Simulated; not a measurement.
# SiHo2N2H4, r2SCAN: a self-consistent calculation at fixed positions

Program: an electronic-structure code (development build), plane waves with its own PAW datasets. The cell is a known structure type with other elements put in, then strained and with its atoms displaced. It was generated, and needn't be a real material.

## Input

Lengths are in Å, energies in eV and positions fractional. Keys for the starting density, mixing and convergence are left out.

```yaml
crystal:
  lattice:
    - [-0.069026, 3.395039, 0.076572]
    - [5.70067, -1.811118, -0.099965]
    - [1.502748, -0.143378, -5.172861]
  atoms:
    - { symbol: Si, position: [0.000738, 0.001297, 0.992972] }
    - { symbol: Ho, position: [0.892493, 0.759724, 0.752722], spin: 4.0 }
    - { symbol: Ho, position: [0.142281, 0.232466, 0.249636], spin: 4.0 }
    - { symbol: "N", position: [0.586917, 0.214289, 0.759472] }
    - { symbol: "N", position: [0.397938, 0.787744, 0.232928] }
    - { symbol: H, position: [0.608699, 0.217141, 0.568532] }
    - { symbol: H, position: [0.401389, 0.780614, 0.445295] }
    - { symbol: H, position: [0.721449, 0.404718, 0.778219] }
    - { symbol: H, position: [0.331686, 0.609656, 0.222383] }
kpoints:
  mp_grid: { grid: [6, 4, 4], shift: [0.5, 0.0, 0.0] }
magnetization:
  spin_polarized: true
scf:
  occupations: { method: gaussian, width: 0.2021 }
hamiltonian:
  pseudopotentials: { kind: paw }
  xc: r2scan
basis:
  ecutwfc: 500
```

## Result

- Free energy: -24127.5232 eV per cell, -2680.8359 eV per atom (its zero depends on the PAW datasets)
- Energy extrapolated to zero smearing: -24127.4669 eV per cell
- Valence electrons: 60
- k-points at the start of the run: 48
- Spin: collinear
- Total spin moment of the cell: about 8.3 μB

Electrons near each atom are the smooth valence density's integral over a sphere (radii in Å: Si 1.40, Ho 1.40, N 1.02, H 0.66). The spheres may overlap, only waves up to 11 Å⁻¹ are summed, and the values aren't ionic charges. The spin moments are the program's own, from other spheres that don't overlap.

| Atom | Electrons | Spin moment, μB |
|---|---|---|
| Si 1 | 4.38 | 0.05 |
| Ho 2 | 19.41 | 3.62 |
| Ho 3 | 19.37 | 3.61 |
| N 4 | 5.12 | 0.02 |
| N 5 | 5.09 | 0.02 |
| H 6 | 0.97 | 0.00 |
| H 7 | 0.83 | 0.00 |
| H 8 | 0.86 | 0.01 |
| H 9 | 0.97 | 0.00 |

Long-wave Fourier components of the smooth valence density, as its integral over the cell times exp(-iG·r), in electrons:

| h k l | d, Å | Re | Im |
|---|---|---|---|
| 0 1 0 | 5.423 | 6.86 | 0.12 |
| 0 0 1 | 5.152 | 2.59 | 0.23 |
| 0 1 1 | 4.426 | -21.7 | -0.39 |
| 0 1 -1 | 3.291 | 21.6 | 1.05 |
| 1 -1 0 | 3.260 | 16.5 | -3.09 |
| 1 0 0 | 3.212 | 14.1 | -2.35 |
| 1 -1 -1 | 2.931 | -21.1 | 2.08 |
| 1 0 1 | 2.781 | -21.3 | 1.99 |
| 0 2 1 | 2.748 | -1.36 | -0.04 |
| 0 2 0 | 2.711 | -30.2 | -1.20 |
| 1 0 -1 | 2.674 | 23.6 | -1.89 |
| 0 1 2 | 2.641 | -1.91 | 0.01 |
| 1 -1 1 | 2.607 | 22.3 | -2.13 |
| 0 0 2 | 2.576 | -29.6 | 0.05 |

A later search on this cell and these settings reached a state 1.7 meV per atom lower, so the state above isn't the ground state. An open f shell has many self-consistent states, and a run often ends in a higher one.
